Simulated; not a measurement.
# O, a composed functional: a self-consistent calculation at fixed positions

Program: an electronic-structure code (development build), plane waves with its own PAW datasets. The system is an isolated atom, molecule or cluster in a periodic box.

## Input

Lengths are in Å, energies in eV and positions fractional. Keys for the starting density, mixing and convergence are left out.

```yaml
crystal:
  lattice:
    - [8.729439, 0.0, 0.0]
    - [0.0, 9.709989, 0.0]
    - [0.0, 0.0, 9.734945]
  atoms:
    - { symbol: O, position: [0.172313, 0.598823, 0.124015] }
kpoints:
  mp_grid: { grid: [1, 1, 1], shift: [0.0, 0.0, 0.0] }
magnetization:
  spin_polarized: false
scf:
  occupations: { method: fermi_dirac }
  lower_state_search: "off"
hamiltonian:
  pseudopotentials: { kind: paw }
  xc: { exchange: { pbe: 0.75, rpbe: 0.25 }, correlation: pbe }
basis:
  ecutwfc: 420
```

## Result

- Free energy: -560.8694 eV per cell, -560.8694 eV per atom (its zero depends on the PAW datasets)
- Energy extrapolated to zero smearing: -560.6785 eV per cell
- Valence electrons: 6
- k-points at the start of the run: 1
- Spin: not polarised

Electrons near each atom are the smooth valence density's integral over a sphere (radii in Å: O 0.95). The spheres may overlap, only waves up to 11 Å⁻¹ are summed, and the values aren't ionic charges.

| Atom | Electrons |
|---|---|
| O 1 | 5.00 |

Long-wave Fourier components of the smooth valence density, as its integral over the cell times exp(-iG·r), in electrons:

| h k l | d, Å | Re | Im |
|---|---|---|---|
| 0 0 1 | 9.735 | 4.11 | -4.06 |
| 0 1 0 | 9.710 | -4.70 | 3.36 |
| 1 0 0 | 8.729 | 2.69 | -5.06 |
| 0 1 1 | 6.875 | -0.95 | 5.49 |
| 0 1 -1 | 6.875 | -5.50 | -0.88 |
| 1 0 1 | 6.499 | -1.58 | -5.29 |
| 1 0 -1 | 6.499 | 5.27 | -1.65 |
| 1 1 0 | 6.492 | 0.73 | 5.47 |
| 1 -1 0 | 6.492 | -4.94 | 2.46 |
| 1 1 1 | 5.401 | 4.21 | 3.26 |
| 1 1 -1 | 5.401 | -3.21 | 4.25 |
| 1 -1 1 | 5.401 | -1.72 | 5.04 |
| 1 -1 -1 | 5.401 | -5.06 | -1.66 |
| 0 0 2 | 4.867 | 0.06 | -5.19 |

This state isn't known to be the ground state.
